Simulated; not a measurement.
# CuBa15O16, PBE: a self-consistent calculation at fixed positions

Program: an electronic-structure code (development build), plane waves with its own PAW datasets. The cell is a crystal's, with a point defect. It was generated, and needn't be a real material.

## Input

Lengths are in Å, energies in eV and positions fractional. Keys for the starting density, mixing and convergence are left out.

```yaml
crystal:
  lattice:
    - [-5.54784643, 5.54784643, 5.54784643]
    - [5.54784643, -5.54784643, 5.54784643]
    - [5.54784643, 5.54784643, -5.54784643]
  atoms:
    - { symbol: Cu, position: [0.0, 0.0, 0.0], spin: 1.0 }
    - { symbol: Ba, position: [0.0, 0.25, 0.75] }
    - { symbol: Ba, position: [0.0, 0.5, 0.5] }
    - { symbol: Ba, position: [0.0, 0.75, 0.25] }
    - { symbol: Ba, position: [0.25, 0.0, 0.75] }
    - { symbol: Ba, position: [0.25, 0.25, 0.5] }
    - { symbol: Ba, position: [0.25, 0.5, 0.25] }
    - { symbol: Ba, position: [0.25, 0.75, 0.0] }
    - { symbol: Ba, position: [0.5, 0.0, 0.5] }
    - { symbol: Ba, position: [0.5, 0.25, 0.25] }
    - { symbol: Ba, position: [0.5, 0.5, 0.0] }
    - { symbol: Ba, position: [0.5, 0.75, 0.75] }
    - { symbol: Ba, position: [0.75, 0.0, 0.25] }
    - { symbol: Ba, position: [0.75, 0.25, 0.0] }
    - { symbol: Ba, position: [0.75, 0.5, 0.75] }
    - { symbol: Ba, position: [0.75, 0.75, 0.5] }
    - { symbol: O, position: [0.5, 0.5, 0.5] }
    - { symbol: O, position: [0.5, 0.75, 0.25] }
    - { symbol: O, position: [0.5, 0.0, 0.0] }
    - { symbol: O, position: [0.5, 0.25, 0.75] }
    - { symbol: O, position: [0.75, 0.5, 0.25] }
    - { symbol: O, position: [0.75, 0.75, 0.0] }
    - { symbol: O, position: [0.75, 0.0, 0.75] }
    - { symbol: O, position: [0.75, 0.25, 0.5] }
    - { symbol: O, position: [0.0, 0.5, 0.0] }
    - { symbol: O, position: [0.0, 0.75, 0.75] }
    - { symbol: O, position: [0.0, 0.0, 0.5] }
    - { symbol: O, position: [0.0, 0.25, 0.25] }
    - { symbol: O, position: [0.25, 0.5, 0.75] }
    - { symbol: O, position: [0.25, 0.75, 0.5] }
    - { symbol: O, position: [0.25, 0.0, 0.25] }
    - { symbol: O, position: [0.25, 0.25, 0.0] }
kpoints:
  mp_grid: { grid: [3, 3, 3], shift: [0.5, 0.5, 0.5] }
magnetization:
  spin_polarized: true
scf:
  occupations: { method: fermi_dirac }
hamiltonian:
  pseudopotentials: { kind: paw }
  xc: pbe
basis:
  ecutwfc: 420
```

## Result

- Free energy: -104981.9590 eV per cell, -3280.6862 eV per atom (its zero depends on the PAW datasets)
- Energy extrapolated to zero smearing: -104981.8149 eV per cell
- Valence electrons: 265
- k-points at the start of the run: 4
- Spin: collinear

Electrons near each atom are the smooth valence density's integral over a sphere (radii in Å: Cu 1.40, Ba 1.40, O 0.95). The spheres may overlap, only waves up to 11 Å⁻¹ are summed, and the values aren't ionic charges. The spin moments are the program's own, from other spheres that don't overlap.

| Atom | Electrons | Spin moment, μB |
|---|---|---|
| Cu 1 | 17.75 | 0.21 |
| Ba 2 | 7.41 | 0.00 |
| Ba 3 | 7.42 | 0.00 |
| Ba 4 | 7.41 | 0.00 |
| Ba 5 | 7.41 | 0.00 |
| Ba 6 | 7.41 | 0.00 |
| Ba 7 | 7.41 | 0.00 |
| Ba 8 | 7.41 | 0.00 |
| Ba 9 | 7.42 | 0.00 |
| Ba 10 | 7.41 | 0.00 |
| Ba 11 | 7.42 | 0.00 |
| Ba 12 | 7.41 | 0.00 |
| Ba 13 | 7.41 | 0.00 |
| Ba 14 | 7.41 | 0.00 |
| Ba 15 | 7.41 | 0.00 |
| Ba 16 | 7.41 | 0.00 |
| O 17 | 5.58 | 0.00 |
| O 18 | 5.58 | 0.00 |
| O 19 | 5.58 | 0.00 |
| O 20 | 5.58 | 0.00 |
| O 21 | 5.58 | 0.00 |
| O 22 | 5.52 | 0.05 |
| O 23 | 5.52 | 0.05 |
| O 24 | 5.58 | 0.00 |
| O 25 | 5.58 | 0.00 |
| O 26 | 5.52 | 0.05 |
| O 27 | 5.58 | 0.00 |
| O 28 | 5.52 | 0.05 |
| O 29 | 5.58 | 0.00 |
| O 30 | 5.58 | 0.00 |
| O 31 | 5.52 | 0.05 |
| O 32 | 5.52 | 0.05 |

Long-wave Fourier components of the smooth valence density, as its integral over the cell times exp(-iG·r), in electrons:

| h k l | d, Å | Re | Im |
|---|---|---|---|
| 0 0 1 | 7.846 | 9.85 | 0.00 |
| 0 1 0 | 7.846 | 9.85 | 0.00 |
| 0 1 -1 | 7.846 | 9.85 | 0.00 |
| 1 0 0 | 7.846 | 9.85 | 0.00 |
| 1 0 -1 | 7.846 | 9.85 | 0.00 |
| 1 -1 0 | 7.846 | 9.85 | 0.00 |
| 1 1 -1 | 5.548 | 10.3 | 0.00 |
| 1 -1 1 | 5.548 | 10.3 | 0.00 |
| 1 -1 -1 | 5.548 | 10.3 | 0.00 |
| 0 1 1 | 4.530 | 10.7 | 0.00 |
| 0 1 -2 | 4.530 | 10.7 | 0.00 |
| 0 2 -1 | 4.530 | 10.7 | 0.00 |
| 1 0 1 | 4.530 | 10.7 | 0.00 |
| 1 0 -2 | 4.530 | 10.7 | 0.00 |

This state isn't known to be the ground state.
